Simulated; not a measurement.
# F9Co3Cs3, PBEsol: a self-consistent calculation at fixed positions

Program: an electronic-structure code (development build), plane waves with its own PAW datasets. The cell matches entry 1527098 of the Crystallography Open Database, at 0.998 times its volume per atom.

## Input

Lengths are in Å, energies in eV and positions fractional. Keys for the starting density, mixing and convergence are left out.

```yaml
crystal:
  lattice:
    - [3.09464013, 1.78668753, 7.53092717]
    - [-3.09464013, 1.78668753, 7.53092717]
    - [0.0, -3.57338506, 7.53092717]
  atoms:
    - { symbol: F, position: [0.7036, 0.7036, 0.2776] }
    - { symbol: F, position: [0.2776, 0.7036, 0.7036] }
    - { symbol: F, position: [0.7036, 0.2776, 0.7036] }
    - { symbol: F, position: [0.7224, 0.2964, 0.2964] }
    - { symbol: F, position: [0.2964, 0.2964, 0.7224] }
    - { symbol: F, position: [0.2964, 0.7224, 0.2964] }
    - { symbol: Co, position: [0.5, 0.5, 0.5] }
    - { symbol: Cs, position: [0.0, 0.0, 0.0] }
    - { symbol: F, position: [0.5, 0.5, 0.0] }
    - { symbol: F, position: [0.0, 0.5, 0.5] }
    - { symbol: F, position: [0.5, 0.0, 0.5] }
    - { symbol: Co, position: [0.3776, 0.3776, 0.3776] }
    - { symbol: Co, position: [0.6224, 0.6224, 0.6224] }
    - { symbol: Cs, position: [0.2192, 0.2192, 0.2192] }
    - { symbol: Cs, position: [0.7808, 0.7808, 0.7808] }
kpoints:
  mp_grid: { grid: [4, 4, 4], shift: [0.5, 0.5, 0.5] }
magnetization:
  spin_polarized: false
scf:
  occupations: { method: fermi_dirac }
  lower_state_search: "off"
hamiltonian:
  pseudopotentials: { kind: paw }
  xc: pbesol
basis:
  ecutwfc: 420
```

## Result

- Free energy: -39244.1093 eV per cell, -2616.2740 eV per atom (its zero depends on the PAW datasets)
- Energy extrapolated to zero smearing: -39243.8240 eV per cell
- Valence electrons: 141
- k-points at the start of the run: 10
- Spin: not polarised

Electrons near each atom are the smooth valence density's integral over a sphere (radii in Å: F 0.96, Co 1.39, Cs 1.40). The spheres may overlap, only waves up to 11 Å⁻¹ are summed, and the values aren't ionic charges.

| Atom | Electrons |
|---|---|
| F 1 | 6.66 |
| F 2 | 6.66 |
| F 3 | 6.66 |
| F 4 | 6.66 |
| F 5 | 6.66 |
| F 6 | 6.66 |
| Co 7 | 16.55 |
| Cs 8 | 6.72 |
| F 9 | 6.67 |
| F 10 | 6.67 |
| F 11 | 6.67 |
| Co 12 | 16.58 |
| Co 13 | 16.58 |
| Cs 14 | 6.70 |
| Cs 15 | 6.70 |

Long-wave Fourier components of the smooth valence density, as its integral over the cell times exp(-iG·r), in electrons:

| h k l | d, Å | Re | Im |
|---|---|---|---|
| 1 1 1 | 7.531 | 8.94 | 0.00 |
| 0 1 0 | 5.215 | -44.5 | 0.00 |
| 0 0 1 | 5.215 | -44.5 | 0.00 |
| 1 0 0 | 5.215 | -44.5 | 0.00 |
| 0 1 1 | 4.843 | 19.3 | 0.00 |
| 1 1 0 | 4.843 | 19.3 | 0.00 |
| 1 0 1 | 4.843 | 19.3 | 0.00 |
| 1 2 1 | 3.888 | -15.6 | 0.00 |
| 2 1 1 | 3.888 | -15.6 | 0.00 |
| 1 1 2 | 3.888 | -15.6 | 0.00 |
| 2 2 2 | 3.765 | 5.28 | 0.00 |
| 1 2 2 | 3.455 | 9.32 | 0.00 |
| 2 2 1 | 3.455 | 9.32 | 0.00 |
| 2 1 2 | 3.455 | 9.32 | 0.00 |

This state isn't known to be the ground state.
